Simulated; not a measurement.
# La4O4Se3, PBE: a self-consistent calculation at fixed positions

Program: an electronic-structure code (development build), plane waves with its own PAW datasets. The cell is a known structure type with other elements put in, then strained and with its atoms displaced. It was generated, and needn't be a real material.

## Input

Lengths are in Å, energies in eV and positions fractional. Keys for the starting density, mixing and convergence are left out.

```yaml
crystal:
  lattice:
    - [-0.142713, 0.035593, 3.993473]
    - [0.020938, -8.623713, -0.074553]
    - [6.302583, 0.00167, 1.766503]
  atoms:
    - { symbol: La, position: [0.991571, 0.499643, 0.039589] }
    - { symbol: O, position: [0.376992, 0.502231, 0.251373] }
    - { symbol: Se, position: [0.691959, 0.99428, 0.618823] }
    - { symbol: Se, position: [0.641373, 0.645887, 0.714432] }
    - { symbol: Se, position: [0.645596, 0.358749, 0.715471] }
    - { symbol: La, position: [0.302062, 0.768569, 0.368449] }
    - { symbol: La, position: [0.312981, 0.237202, 0.373267] }
    - { symbol: La, position: [0.011885, 0.999962, 0.995705] }
    - { symbol: O, position: [0.908425, 0.757451, 0.18633] }
    - { symbol: O, position: [0.896707, 0.243536, 0.188012] }
    - { symbol: O, position: [0.400773, 0.000157, 0.177749] }
kpoints:
  mp_grid: { grid: [5, 2, 3], shift: [0.0, 0.0, 0.0] }
magnetization:
  spin_polarized: false
scf:
  occupations: { method: fermi_dirac }
  lower_state_search: "off"
hamiltonian:
  pseudopotentials: { kind: paw }
  xc: pbe
basis:
  ecutwfc: 420
```

## Result

- Free energy: -43697.8918 eV per cell, -3972.5356 eV per atom (its zero depends on the PAW datasets)
- Energy extrapolated to zero smearing: -43697.8917 eV per cell
- Valence electrons: 116
- k-points at the start of the run: 16
- Spin: not polarised

Electrons near each atom are the smooth valence density's integral over a sphere (radii in Å: La 1.40, O 0.95, Se 1.40). The spheres may overlap, only waves up to 11 Å⁻¹ are summed, and the values aren't ionic charges.

| Atom | Electrons |
|---|---|
| La 1 | 8.31 |
| O 2 | 5.69 |
| Se 3 | 15.10 |
| Se 4 | 15.05 |
| Se 5 | 15.07 |
| La 6 | 8.40 |
| La 7 | 8.34 |
| La 8 | 8.34 |
| O 9 | 5.73 |
| O 10 | 5.72 |
| O 11 | 5.76 |

Long-wave Fourier components of the smooth valence density, as the integral over the cell of the density times exp(-iG·r), in electrons:

| h k l | d, Å | Re | Im |
|---|---|---|---|
| 0 1 0 | 8.623 | -1.25 | 0.85 |
| 0 0 1 | 6.362 | -5.25 | 2.68 |
| 0 1 1 | 5.129 | -5.00 | -6.52 |
| 0 1 -1 | 5.109 | -4.23 | 5.95 |
| 0 2 0 | 4.311 | 7.39 | 1.53 |
| 1 0 0 | 3.883 | -12.1 | 19.8 |
| 1 0 1 | 3.728 | -13.4 | -21.3 |
| 0 2 1 | 3.576 | 7.55 | 8.02 |
| 1 -1 0 | 3.565 | 4.38 | -1.17 |
| 0 2 -1 | 3.562 | 8.61 | -9.56 |
| 1 1 0 | 3.517 | 4.47 | -1.13 |
| 1 -1 1 | 3.440 | 2.69 | 1.16 |
| 1 1 1 | 3.403 | 5.01 | -0.26 |
| 0 0 2 | 3.181 | -25.8 | -24.2 |

This state isn't known to be the ground state.
